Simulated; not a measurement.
# Mn3Rh3H3, a composed functional: a self-consistent calculation at fixed positions

Program: an electronic-structure code (development build), plane waves with its own PAW datasets. The cell is a known structure type with other elements put in, then strained and with its atoms displaced. It was generated, and needn't be a real material.

## Input

Lengths are in Å, energies in eV and positions fractional. Keys for the starting density, mixing and convergence are left out.

```yaml
crystal:
  lattice:
    - [5.882392, -0.061797, 0.264305]
    - [-2.994714, 4.953666, -0.107566]
    - [0.146604, 0.015747, 3.170263]
  atoms:
    - { symbol: Mn, position: [0.556469, 0.960896, 0.422397] }
    - { symbol: Mn, position: [0.383204, 0.426768, 0.526868] }
    - { symbol: Mn, position: [0.003918, 0.603398, 0.521805] }
    - { symbol: Rh, position: [0.256367, 0.956719, 0.011322] }
    - { symbol: Rh, position: [0.772001, 0.789875, 0.962612] }
    - { symbol: Rh, position: [0.02052, 0.208969, 0.015201] }
    - { symbol: H, position: [0.916451, 0.886065, 0.463025] }
    - { symbol: H, position: [0.368684, 0.695871, 0.979222] }
    - { symbol: H, position: [0.637926, 0.333021, 0.057437] }
kpoints:
  mp_grid: { grid: [4, 4, 6], shift: [0.5, 0.5, 0.5] }
magnetization:
  spin_polarized: false
scf:
  occupations: { method: fermi_dirac }
  lower_state_search: "off"
hamiltonian:
  pseudopotentials: { kind: paw }
  xc: { exchange: { pbe: 0.62, slater: 0.38 }, correlation: pbe }
basis:
  ecutwfc: 420
```

## Result

- Free energy: -30650.2223 eV per cell, -3405.5803 eV per atom (its zero depends on the PAW datasets)
- Energy extrapolated to zero smearing: -30650.0038 eV per cell
- Valence electrons: 99
- k-points at the start of the run: 48
- Spin: not polarised

Electrons near each atom are the smooth valence density's integral over a sphere (radii in Å: Mn 1.40, Rh 1.40, H 0.66). The spheres may overlap, only waves up to 11 Å⁻¹ are summed, and the values aren't ionic charges.

| Atom | Electrons |
|---|---|
| Mn 1 | 14.94 |
| Mn 2 | 14.62 |
| Mn 3 | 14.67 |
| Rh 4 | 16.75 |
| Rh 5 | 17.21 |
| Rh 6 | 16.94 |
| H 7 | 0.70 |
| H 8 | 0.58 |
| H 9 | 0.50 |

Long-wave Fourier components of the smooth valence density, as its integral over the cell times exp(-iG·r), in electrons:

| h k l | d, Å | Re | Im |
|---|---|---|---|
| 1 -1 0 | 5.087 | 6.56 | 4.29 |
| 1 0 0 | 4.989 | 6.27 | -6.04 |
| 0 1 0 | 4.922 | 11.3 | 9.63 |
| 0 0 1 | 3.160 | 2.89 | -1.31 |
| 2 -1 0 | 2.931 | -10.6 | 0.61 |
| 1 -2 0 | 2.891 | -22.5 | 6.86 |
| 1 1 0 | 2.837 | -18.5 | 1.00 |
| 1 -1 1 | 2.777 | 17.7 | 5.47 |
| 1 0 1 | 2.776 | 15.1 | 5.75 |
| 0 1 1 | 2.673 | 19.0 | -8.80 |
| 0 1 -1 | 2.646 | 22.7 | 5.62 |
| 1 -1 -1 | 2.600 | 11.7 | -7.00 |
| 1 0 -1 | 2.575 | 14.2 | -1.85 |
| 2 -2 0 | 2.543 | 8.92 | 18.5 |

This state isn't known to be the ground state.
